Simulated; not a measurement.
# K4Zr2, PBE: a self-consistent calculation at fixed positions

Program: an electronic-structure code (development build), plane waves with its own PAW datasets. The cell is a crystal's, with a point defect. It was generated, and needn't be a real material.

## Input

Lengths are in Å, energies in eV and positions fractional. Keys for the starting density, mixing and convergence are left out.

```yaml
crystal:
  lattice:
    - [3.531823, 5.633022, 0.153926]
    - [3.058807, -5.35965, 0.03086]
    - [-0.194866, -0.075003, -6.494625]
  atoms:
    - { symbol: K, position: [0.622016, 0.343916, 0.750061] }
    - { symbol: K, position: [0.374267, 0.704634, 0.249216] }
    - { symbol: Zr, position: [0.344777, 0.657936, 0.776416] }
    - { symbol: K, position: [0.656662, 0.270473, 0.291175] }
    - { symbol: K, position: [0.004994, 0.99904, 0.999057] }
    - { symbol: Zr, position: [0.982164, 0.980063, 0.446194] }
kpoints:
  mp_grid: { grid: [3, 4, 3], shift: [0.0, 0.0, 0.0] }
magnetization:
  spin_polarized: false
scf:
  occupations: { method: fermi_dirac, width: 0.0105 }
  lower_state_search: "off"
hamiltonian:
  pseudopotentials: { kind: paw }
  xc: pbe
basis:
  ecutwfc: 420
```

## Result

- Free energy: -14509.6893 eV per cell, -2418.2816 eV per atom (its zero depends on the PAW datasets)
- Energy extrapolated to zero smearing: -14509.6886 eV per cell
- Valence electrons: 60
- k-points at the start of the run: 19
- Spin: not polarised

Electrons near each atom are the smooth valence density's integral over a sphere (radii in Å: K 1.40, Zr 1.40). The spheres may overlap, only waves up to 11 Å⁻¹ are summed, and the values aren't ionic charges.

| Atom | Electrons |
|---|---|
| K 1 | 7.88 |
| K 2 | 7.92 |
| Zr 3 | 9.79 |
| K 4 | 7.87 |
| K 5 | 7.92 |
| Zr 6 | 9.80 |

Long-wave Fourier components of the smooth valence density, as its integral over the cell times exp(-iG·r), in electrons:

| h k l | d, Å | Re | Im |
|---|---|---|---|
| 0 0 1 | 6.486 | -2.17 | -0.69 |
| 1 0 0 | 5.851 | -3.02 | -1.16 |
| 1 -1 0 | 5.481 | 2.81 | 2.80 |
| 0 1 0 | 5.436 | 4.43 | 2.88 |
| 1 0 -1 | 4.482 | -4.24 | 0.29 |
| 0 1 -1 | 4.245 | -0.66 | 9.66 |
| 1 -1 -1 | 4.226 | -0.96 | 1.17 |
| 1 0 1 | 4.219 | 2.01 | -7.15 |
| 1 -1 1 | 4.147 | 0.19 | 3.09 |
| 0 1 1 | 4.091 | -2.38 | -5.80 |
| 2 -1 0 | 3.312 | 32.9 | -0.76 |
| 1 1 0 | 3.282 | 32.8 | 2.21 |
| 0 0 2 | 3.243 | -11.0 | 8.49 |
| 1 -2 0 | 3.085 | 30.5 | -2.35 |

This state isn't known to be the ground state.
